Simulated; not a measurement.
# Cu6Sn2, PBE: a self-consistent calculation at fixed positions

Program: an electronic-structure code (development build), plane waves with its own PAW datasets. The cell is strained, with displaced atoms. It was generated, and needn't be a real material.

## Input

Lengths are in Å, energies in eV and positions fractional. Keys for the starting density, mixing and convergence are left out.

```yaml
crystal:
  lattice:
    - [5.426354, -0.02889, 0.046926]
    - [-0.022733, 4.205264, 0.036035]
    - [0.040515, 0.039538, 4.726061]
  atoms:
    - { symbol: Cu, position: [0.009799, 0.511034, 0.68356] }
    - { symbol: Cu, position: [0.495756, 0.029202, 0.327585] }
    - { symbol: Sn, position: [0.978581, 0.005749, 0.34431] }
    - { symbol: Sn, position: [0.505209, 0.537448, 0.652722] }
    - { symbol: Cu, position: [0.267141, 0.994598, 0.855913] }
    - { symbol: Cu, position: [0.718345, 0.017876, 0.859044] }
    - { symbol: Cu, position: [0.772577, 0.537043, 0.142039] }
    - { symbol: Cu, position: [0.245074, 0.488886, 0.140969] }
kpoints:
  mp_grid: { grid: [4, 4, 4], shift: [0.5, 0.0, 0.5] }
magnetization:
  spin_polarized: false
scf:
  occupations: { method: fermi_dirac }
  lower_state_search: "off"
hamiltonian:
  pseudopotentials: { kind: paw }
  xc: pbe
basis:
  ecutwfc: 420
```

## Result

- Free energy: -51798.6436 eV per cell, -6474.8304 eV per atom (its zero depends on the PAW datasets)
- Energy extrapolated to zero smearing: -51798.6035 eV per cell
- Valence electrons: 142
- k-points at the start of the run: 32
- Spin: not polarised

Electrons near each atom are the smooth valence density's integral over a sphere (radii in Å: Cu 1.40, Sn 1.40). The spheres may overlap, only waves up to 11 Å⁻¹ are summed, and the values aren't ionic charges.

| Atom | Electrons |
|---|---|
| Cu 1 | 18.77 |
| Cu 2 | 18.82 |
| Sn 3 | 12.54 |
| Sn 4 | 12.61 |
| Cu 5 | 18.86 |
| Cu 6 | 18.87 |
| Cu 7 | 18.86 |
| Cu 8 | 18.80 |

Long-wave Fourier components of the smooth valence density, as its integral over the cell times exp(-iG·r), in electrons:

| h k l | d, Å | Re | Im |
|---|---|---|---|
| 1 0 0 | 5.426 | -2.43 | -0.02 |
| 0 0 1 | 4.725 | 15.3 | 0.54 |
| 0 1 0 | 4.205 | 0.41 | 1.54 |
| 1 0 1 | 3.594 | 1.50 | 6.56 |
| 1 0 -1 | 3.533 | -1.72 | -7.33 |
| 1 -1 0 | 3.341 | -17.5 | -0.53 |
| 1 1 0 | 3.306 | -22.3 | 3.85 |
| 0 1 1 | 3.168 | -3.26 | 6.25 |
| 0 1 -1 | 3.115 | 1.68 | -5.00 |
| 1 1 1 | 2.740 | 1.54 | 2.41 |
| 1 -1 -1 | 2.732 | 3.00 | 6.89 |
| 1 -1 1 | 2.724 | -1.17 | -7.26 |
| 2 0 0 | 2.713 | -11.3 | 1.14 |
| 1 1 -1 | 2.679 | -4.95 | -2.76 |

This state isn't known to be the ground state.
